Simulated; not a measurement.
# N4Be3Ca2, PBE: a self-consistent calculation at fixed positions

Program: an electronic-structure code (development build), plane waves with its own PAW datasets. The cell is a crystal's, with a point defect. It was generated, and needn't be a real material.

## Input

Lengths are in Å, energies in eV and positions fractional. Keys for the starting density, mixing and convergence are left out.

```yaml
crystal:
  lattice:
    - [-2.875563, 2.672838, 3.613702]
    - [2.789429, -2.592847, 3.479408]
    - [2.960757, 2.678041, -3.549039]
  atoms:
    - { symbol: "N", position: [0.330362, 0.83401, 0.164617] }
    - { symbol: "N", position: [0.836285, 0.674142, 0.496771] }
    - { symbol: "N", position: [0.667883, 0.167923, 0.839074] }
    - { symbol: "N", position: [0.167663, 0.322149, 0.499156] }
    - { symbol: Be, position: [0.878074, 0.374196, 0.261303] }
    - { symbol: Be, position: [0.381888, 0.120806, 0.511692] }
    - { symbol: Be, position: [0.129562, 0.616333, 0.742021] }
    - { symbol: Ca, position: [0.247008, 0.252457, 0.9988] }
    - { symbol: Ca, position: [0.751082, 0.753197, 0.001311] }
kpoints:
  mp_grid: { grid: [4, 4, 5], shift: [0.5, 0.5, 0.5] }
magnetization:
  spin_polarized: false
scf:
  occupations: { method: fermi_dirac }
  lower_state_search: "off"
hamiltonian:
  pseudopotentials: { kind: paw }
  xc: pbe
total_charge: 1
basis:
  ecutwfc: 420
```

## Result

- Free energy: -5458.8341 eV per cell, -606.5371 eV per atom (its zero depends on the PAW datasets)
- Energy extrapolated to zero smearing: -5458.7326 eV per cell
- Valence electrons: 45
- k-points at the start of the run: 40
- Spin: not polarised

Electrons near each atom are the smooth valence density's integral over a sphere (radii in Å: N 1.02, Be 1.31, Ca 1.40). The spheres may overlap, only waves up to 11 Å⁻¹ are summed, and the values aren't ionic charges.

| Atom | Electrons |
|---|---|
| N 1 | 4.65 |
| N 2 | 4.69 |
| N 3 | 4.77 |
| N 4 | 5.01 |
| Be 5 | 3.82 |
| Be 6 | 3.85 |
| Be 7 | 3.68 |
| Ca 8 | 8.40 |
| Ca 9 | 8.40 |

Long-wave Fourier components of the smooth valence density, as its integral over the cell times exp(-iG·r), in electrons:

| h k l | d, Å | Re | Im |
|---|---|---|---|
| 1 0 -1 | 4.520 | -1.06 | 1.10 |
| 0 1 0 | 4.411 | -0.33 | -0.96 |
| 1 0 0 | 4.319 | 1.06 | -0.84 |
| 0 1 -1 | 4.221 | 0.31 | 0.70 |
| 0 0 1 | 3.977 | 8.63 | -0.06 |
| 1 -1 0 | 3.856 | 7.92 | -0.60 |
| 1 1 -1 | 3.545 | 5.18 | 0.20 |
| 1 -1 -1 | 2.873 | 3.90 | 0.76 |
| 1 -1 1 | 2.674 | 3.56 | 0.58 |
| 2 0 -1 | 2.655 | -14.1 | -0.71 |
| 1 1 0 | 2.647 | -13.5 | 0.18 |
| 1 1 -2 | 2.646 | -13.5 | 0.24 |
| 0 2 -1 | 2.567 | -12.8 | 0.65 |
| 1 0 -2 | 2.420 | 7.77 | -0.21 |

This state isn't known to be the ground state.
